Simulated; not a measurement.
# Sb4Cu2Ho2, r2SCAN: a self-consistent calculation at fixed positions

Program: an electronic-structure code (development build), plane waves with its own PAW datasets. The cell is a known structure type with other elements put in, at an estimated volume. It was generated, and needn't be a real material.

## Input

Lengths are in Å, energies in eV and positions fractional. Keys for the starting density, mixing and convergence are left out.

```yaml
crystal:
  lattice:
    - [4.088098, 0.0, 0.0]
    - [0.0, 4.088098, 0.0]
    - [0.0, 0.0, 10.370093]
  atoms:
    - { symbol: Sb, position: [0.75, 0.25, 0.0] }
    - { symbol: Sb, position: [0.25, 0.75, 0.0] }
    - { symbol: Sb, position: [0.25, 0.25, 0.66203] }
    - { symbol: Sb, position: [0.75, 0.75, 0.33797] }
    - { symbol: Cu, position: [0.75, 0.25, 0.5] }
    - { symbol: Cu, position: [0.25, 0.75, 0.5] }
    - { symbol: Ho, position: [0.25, 0.25, 0.23719] }
    - { symbol: Ho, position: [0.75, 0.75, 0.76281] }
kpoints:
  mp_grid: { grid: [5, 5, 2], shift: [0.5, 0.5, 0.0] }
magnetization:
  spin_polarized: false
scf:
  occupations: { method: fermi_dirac, width: 0.0193 }
hamiltonian:
  pseudopotentials: { kind: paw }
  xc: r2scan
basis:
  ecutwfc: 500
```

## Result

- Free energy: -61919.3461 eV per cell, -7739.9183 eV per atom (its zero depends on the PAW datasets)
- Energy extrapolated to zero smearing: -61919.3051 eV per cell
- Valence electrons: 140
- k-points at the start of the run: 26 (the crystal's symmetry wasn't imposed)
- Spin: not polarised

Electrons near each atom are the smooth valence density's integral over a sphere (radii in Å: Sb 1.40, Cu 1.40, Ho 1.40). The spheres may overlap, only waves up to 11 Å⁻¹ are summed, and the values aren't ionic charges.

| Atom | Electrons |
|---|---|
| Sb 1 | 13.31 |
| Sb 2 | 13.31 |
| Sb 3 | 13.38 |
| Sb 4 | 13.38 |
| Cu 5 | 18.55 |
| Cu 6 | 18.55 |
| Ho 7 | 18.96 |
| Ho 8 | 18.96 |

Long-wave Fourier components of the smooth valence density, as its integral over the cell times exp(-iG·r), in electrons:

| h k l | d, Å | Re | Im |
|---|---|---|---|
| 0 0 1 | 10.370 | -20.3 | 0.00 |
| 0 0 2 | 5.185 | 13.0 | 0.00 |
| 0 1 1 | 3.803 | -13.0 | 0.00 |
| 0 1 -1 | 3.803 | 13.0 | 0.00 |
| 1 0 1 | 3.803 | -13.0 | 0.00 |
| 1 0 -1 | 3.803 | 13.0 | 0.00 |
| 0 0 3 | 3.457 | 1.40 | 0.00 |
| 0 1 2 | 3.210 | -21.4 | 0.00 |
| 0 1 -2 | 3.210 | 21.4 | 0.00 |
| 1 0 2 | 3.210 | -21.4 | 0.00 |
| 1 0 -2 | 3.210 | 21.4 | 0.00 |
| 1 1 0 | 2.891 | 2.44 | 0.00 |
| 1 -1 0 | 2.891 | -2.44 | 0.00 |
| 1 1 1 | 2.785 | -4.78 | 0.00 |

This state isn't known to be the ground state.
